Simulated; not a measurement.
# Sb4Rb4Cr2, a composed functional: a self-consistent calculation at fixed positions

Program: an electronic-structure code (development build), plane waves with its own PAW datasets. The cell is a known structure type with other elements put in, at an estimated volume. It was generated, and needn't be a real material.

## Input

Lengths are in Å, energies in eV and positions fractional. Keys for the starting density, mixing and convergence are left out.

```yaml
crystal:
  lattice:
    - [0.0, 0.0, 6.954524]
    - [7.621546, 0.0, 0.0]
    - [3.810773, 7.242308, -3.477262]
  atoms:
    - { symbol: Sb, position: [0.8948, 0.2984, 0.7896] }
    - { symbol: Sb, position: [0.1052, 0.7016, 0.2104] }
    - { symbol: Sb, position: [0.6052, 0.088, 0.2104] }
    - { symbol: Sb, position: [0.3948, 0.912, 0.7896] }
    - { symbol: Rb, position: [0.1451, 0.1845, 0.2902] }
    - { symbol: Rb, position: [0.8549, 0.8155, 0.7098] }
    - { symbol: Rb, position: [0.3549, 0.4747, 0.7098] }
    - { symbol: Rb, position: [0.6451, 0.5253, 0.2902] }
    - { symbol: Cr, position: [0.25, 0.0, 0.0] }
    - { symbol: Cr, position: [0.75, 0.0, 0.0] }
kpoints:
  mp_grid: { grid: [2, 2, 2], shift: [0, 0, 0] }
magnetization:
  spin_polarized: false
scf:
  occupations: { method: fermi_dirac }
hamiltonian:
  pseudopotentials: { kind: paw }
  xc: { preset: r2scan0, exx: 0.313 }
basis:
  ecutwfc: 500
```

## Result

The hybrid ran on the mesh above. Its free energy and density were then corrected to a 3×3×3 mesh, by adding the change that an r2SCAN run showed between the two meshes.

- Free energy: -45865.4083 eV per cell, -4586.5408 eV per atom (its zero depends on the PAW datasets)
- Valence electrons: 124
- k-points at the start of the run: 5
- Spin: not polarised

Electrons near each atom are the smooth valence density's integral over a sphere (radii in Å: Sb 1.40, Rb 1.40, Cr 1.40). The spheres may overlap, only waves up to 11 Å⁻¹ are summed, and the values aren't ionic charges.

| Atom | Electrons |
|---|---|
| Sb 1 | 13.13 |
| Sb 2 | 13.13 |
| Sb 3 | 13.13 |
| Sb 4 | 13.13 |
| Rb 5 | 7.47 |
| Rb 6 | 7.47 |
| Rb 7 | 7.47 |
| Rb 8 | 7.47 |
| Cr 9 | 12.94 |
| Cr 10 | 12.94 |

Long-wave Fourier components of the smooth valence density, as its integral over the cell times exp(-iG·r), in electrons:

| h k l | d, Å | Re | Im |
|---|---|---|---|
| 0 0 1 | 7.242 | 31.7 | 0.00 |
| 0 1 0 | 6.745 | 31.5 | 0.00 |
| 0 1 1 | 6.745 | 31.5 | 0.00 |
| 1 1 1 | 4.190 | 21.1 | 0.00 |
| 1 1 -1 | 4.190 | -21.1 | 0.00 |
| 1 -1 0 | 4.190 | -21.1 | 0.00 |
| 1 -1 -2 | 4.190 | 21.1 | 0.00 |
| 0 1 2 | 4.079 | 25.4 | 0.00 |
| 0 1 -1 | 4.079 | 25.4 | 0.00 |
| 0 2 1 | 3.811 | -22.4 | 0.00 |
| 0 0 2 | 3.621 | -33.1 | 0.00 |
| 2 0 -1 | 3.477 | 39.8 | 0.00 |
| 0 2 0 | 3.372 | 15.1 | 0.00 |
| 0 2 2 | 3.372 | 15.1 | 0.00 |

This state isn't known to be the ground state.
